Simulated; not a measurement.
# CeGa2Ru3, r2SCAN: a self-consistent calculation at fixed positions

Program: an electronic-structure code (development build), plane waves with its own PAW datasets. The cell is a known structure type with other elements put in, then strained and with its atoms displaced. It was generated, and needn't be a real material.

## Input

Lengths are in Å, energies in eV and positions fractional. Keys for the starting density, mixing and convergence are left out.

```yaml
crystal:
  lattice:
    - [5.908242, 0.027184, 0.061462]
    - [-2.930579, 5.055324, -0.042834]
    - [0.033955, -0.007721, 3.233136]
  atoms:
    - { symbol: Ce, position: [0.021318, 0.025974, 0.994937] }
    - { symbol: Ga, position: [0.328682, 0.665663, 0.0359] }
    - { symbol: Ga, position: [0.670948, 0.33112, 0.94424] }
    - { symbol: Ru, position: [0.493293, 0.991468, 0.466806] }
    - { symbol: Ru, position: [0.510592, 0.502652, 0.512464] }
    - { symbol: Ru, position: [0.986066, 0.503609, 0.481525] }
kpoints:
  mp_grid: { grid: [4, 4, 6], shift: [0.0, 0.0, 0.5] }
magnetization:
  spin_polarized: false
scf:
  occupations: { method: gaussian, width: 0.0863 }
  lower_state_search: standard
hamiltonian:
  pseudopotentials: { kind: paw }
  xc: r2scan
basis:
  ecutwfc: 500
```

## Result

- Free energy: -31841.7905 eV per cell, -5306.9651 eV per atom (its zero depends on the PAW datasets)
- Energy extrapolated to zero smearing: -31841.7752 eV per cell
- Valence electrons: 86
- k-points at the start of the run: 48
- Spin: not polarised

Electrons near each atom are the smooth valence density's integral over a sphere (radii in Å: Ce 1.40, Ga 1.40, Ru 1.40). The spheres may overlap, only waves up to 11 Å⁻¹ are summed, and the values aren't ionic charges.

| Atom | Electrons |
|---|---|
| Ce 1 | 9.26 |
| Ga 2 | 13.31 |
| Ga 3 | 13.44 |
| Ru 4 | 15.54 |
| Ru 5 | 15.48 |
| Ru 6 | 15.56 |

Long-wave Fourier components of the smooth valence density, as its integral over the cell times exp(-iG·r), in electrons:

| h k l | d, Å | Re | Im |
|---|---|---|---|
| 1 0 0 | 5.125 | -15.9 | 0.35 |
| 1 -1 0 | 5.083 | -16.9 | -1.63 |
| 0 1 0 | 5.069 | -16.4 | -0.24 |
| 0 0 1 | 3.233 | -7.46 | -1.24 |
| 2 -1 0 | 2.954 | 12.9 | -1.09 |
| 1 1 0 | 2.945 | 12.5 | -3.43 |
| 1 -2 0 | 2.921 | 12.5 | 2.69 |
| 1 0 1 | 2.754 | 0.27 | -2.06 |
| 1 -1 1 | 2.753 | 7.87 | 4.91 |
| 0 1 -1 | 2.732 | 0.03 | 0.65 |
| 0 1 1 | 2.719 | 8.81 | -3.09 |
| 1 0 -1 | 2.715 | 8.81 | -1.50 |
| 1 -1 -1 | 2.703 | -0.60 | -1.33 |
| 2 0 0 | 2.562 | 18.4 | 0.18 |

This state isn't known to be the ground state.
